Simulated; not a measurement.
# Sr4Ca4Sb4, a composed functional: a self-consistent calculation at fixed positions

Program: an electronic-structure code (development build), plane waves with its own PAW datasets. The cell is a known structure type with other elements put in, at an estimated volume. It was generated, and needn't be a real material.

## Input

Lengths are in Å, energies in eV and positions fractional. Keys for the starting density, mixing and convergence are left out.

```yaml
crystal:
  lattice:
    - [8.666427, 0.0, 0.0]
    - [0.0, 5.189233, 0.0]
    - [0.0, 0.0, 9.109359]
  atoms:
    - { symbol: Sr, position: [0.0034, 0.25, 0.2909] }
    - { symbol: Sr, position: [0.4966, 0.75, 0.7909] }
    - { symbol: Sr, position: [0.5034, 0.25, 0.2091] }
    - { symbol: Sr, position: [0.9966, 0.75, 0.7091] }
    - { symbol: Ca, position: [0.339, 0.75, 0.4243] }
    - { symbol: Ca, position: [0.161, 0.25, 0.9243] }
    - { symbol: Ca, position: [0.839, 0.75, 0.0757] }
    - { symbol: Ca, position: [0.661, 0.25, 0.5757] }
    - { symbol: Sb, position: [0.2752, 0.25, 0.5927] }
    - { symbol: Sb, position: [0.2248, 0.75, 0.0927] }
    - { symbol: Sb, position: [0.7752, 0.25, 0.9073] }
    - { symbol: Sb, position: [0.7248, 0.75, 0.4073] }
kpoints:
  mp_grid: { grid: [2, 4, 2], shift: [0.5, 0.0, 0.5] }
magnetization:
  spin_polarized: false
scf:
  occupations: { method: fermi_dirac, width: 0.0319 }
  lower_state_search: "off"
hamiltonian:
  pseudopotentials: { kind: paw }
  xc: { exchange: { rpw86: 0.77, slater: 0.23 }, correlation: pbesol }
basis:
  ecutwfc: 420
```

## Result

- Free energy: -47419.3221 eV per cell, -3951.6102 eV per atom (its zero depends on the PAW datasets)
- Energy extrapolated to zero smearing: -47419.2991 eV per cell
- Valence electrons: 140
- k-points at the start of the run: 3
- Spin: not polarised

Electrons near each atom are the smooth valence density's integral over a sphere (radii in Å: Sr 1.40, Ca 1.40, Sb 1.40). The spheres may overlap, only waves up to 11 Å⁻¹ are summed, and the values aren't ionic charges.

| Atom | Electrons |
|---|---|
| Sr 1 | 8.02 |
| Sr 2 | 8.02 |
| Sr 3 | 8.02 |
| Sr 4 | 8.02 |
| Ca 5 | 8.52 |
| Ca 6 | 8.52 |
| Ca 7 | 8.52 |
| Ca 8 | 8.52 |
| Sb 9 | 13.20 |
| Sb 10 | 13.20 |
| Sb 11 | 13.20 |
| Sb 12 | 13.20 |

Long-wave Fourier components of the smooth valence density, as its integral over the cell times exp(-iG·r), in electrons:

| h k l | d, Å | Re | Im |
|---|---|---|---|
| 1 0 1 | 6.279 | 14.7 | 0.00 |
| 1 0 -1 | 6.279 | 14.7 | 0.00 |
| 0 0 2 | 4.555 | 12.4 | 0.00 |
| 0 1 1 | 4.509 | 13.4 | 0.00 |
| 0 1 -1 | 4.509 | -13.4 | 0.00 |
| 2 0 0 | 4.333 | -30.2 | 0.00 |
| 1 0 2 | 4.032 | -20.7 | 0.00 |
| 1 0 -2 | 4.032 | 20.7 | 0.00 |
| 1 1 1 | 4.000 | 15.7 | 0.00 |
| 1 1 -1 | 4.000 | 15.7 | 0.00 |
| 1 -1 1 | 4.000 | -15.7 | 0.00 |
| 1 -1 -1 | 4.000 | -15.7 | 0.00 |
| 2 0 1 | 3.913 | 2.67 | 0.00 |
| 2 0 -1 | 3.913 | -2.67 | 0.00 |

This state isn't known to be the ground state.
